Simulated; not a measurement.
# Se2K3NaO8, r2SCAN: a self-consistent calculation at fixed positions

Program: an electronic-structure code (development build), plane waves with its own PAW datasets. The cell is disordered. It was generated, and needn't be a real material.

## Input

Lengths are in Å, energies in eV and positions fractional. Keys for the starting density, mixing and convergence are left out.

```yaml
crystal:
  lattice:
    - [7.779825, 1.248364, -0.599172]
    - [1.015859, 6.265028, -0.336093]
    - [-0.458452, -0.109795, 5.255233]
  atoms:
    - { symbol: Se, position: [0.652518, 0.334862, 0.972153] }
    - { symbol: Se, position: [0.707099, 0.575424, 0.34054] }
    - { symbol: K, position: [0.401246, 0.685184, 0.632065] }
    - { symbol: K, position: [0.522193, 0.115094, 0.449622] }
    - { symbol: K, position: [0.006864, 0.674446, 0.688885] }
    - { symbol: Na, position: [0.932077, 0.204818, 0.664515] }
    - { symbol: O, position: [0.187829, 0.965159, 0.956703] }
    - { symbol: O, position: [0.264107, 0.123035, 0.740937] }
    - { symbol: O, position: [0.805435, 0.741668, 0.083844] }
    - { symbol: O, position: [0.967147, 0.387876, 0.100049] }
    - { symbol: O, position: [0.782422, 0.994618, 0.920133] }
    - { symbol: O, position: [0.743328, 0.570858, 0.810731] }
    - { symbol: O, position: [0.806163, 0.093706, 0.24566] }
    - { symbol: O, position: [0.040288, 0.003157, 0.219729] }
kpoints:
  mp_grid: { grid: [3, 3, 4], shift: [0.5, 0.5, 0.0] }
magnetization:
  spin_polarized: false
scf:
  occupations: { method: fermi_dirac }
  lower_state_search: "off"
hamiltonian:
  pseudopotentials: { kind: paw }
  xc: r2scan
basis:
  ecutwfc: 500
```

## Result

- Free energy: -21595.3948 eV per cell, -1542.5282 eV per atom (its zero depends on the PAW datasets)
- Energy extrapolated to zero smearing: -21595.2089 eV per cell
- Valence electrons: 116
- k-points at the start of the run: 19
- Spin: not polarised

Electrons near each atom are the smooth valence density's integral over a sphere (radii in Å: Se 1.40, K 1.40, Na 1.40, O 0.95). The spheres may overlap, only waves up to 11 Å⁻¹ are summed, and the values aren't ionic charges.

| Atom | Electrons |
|---|---|
| Se 1 | 15.02 |
| Se 2 | 14.97 |
| K 3 | 7.89 |
| K 4 | 7.85 |
| K 5 | 7.87 |
| Na 6 | 8.35 |
| O 7 | 5.30 |
| O 8 | 5.35 |
| O 9 | 5.34 |
| O 10 | 5.29 |
| O 11 | 5.44 |
| O 12 | 5.45 |
| O 13 | 5.43 |
| O 14 | 5.26 |

Long-wave Fourier components of the smooth valence density, as its integral over the cell times exp(-iG·r), in electrons:

| h k l | d, Å | Re | Im |
|---|---|---|---|
| 1 0 0 | 7.415 | 6.67 | 36.6 |
| 0 1 0 | 6.024 | -2.64 | -6.41 |
| 1 1 0 | 5.595 | 13.3 | -19.5 |
| 0 0 1 | 5.201 | 10.0 | 5.15 |
| 1 0 -1 | 4.581 | -7.70 | 9.41 |
| 1 1 -1 | 4.116 | 10.7 | 0.73 |
| 1 -1 0 | 4.098 | 4.23 | -20.7 |
| 0 1 -1 | 4.011 | 0.84 | -9.14 |
| 1 0 1 | 3.995 | 22.0 | 11.5 |
| 0 1 1 | 3.866 | 3.12 | -7.38 |
| 2 1 0 | 3.708 | -1.79 | 1.09 |
| 2 0 0 | 3.708 | -12.4 | -4.14 |
| 1 1 1 | 3.562 | 8.48 | 4.96 |
| 1 -1 -1 | 3.308 | 2.51 | -2.20 |

This state isn't known to be the ground state.
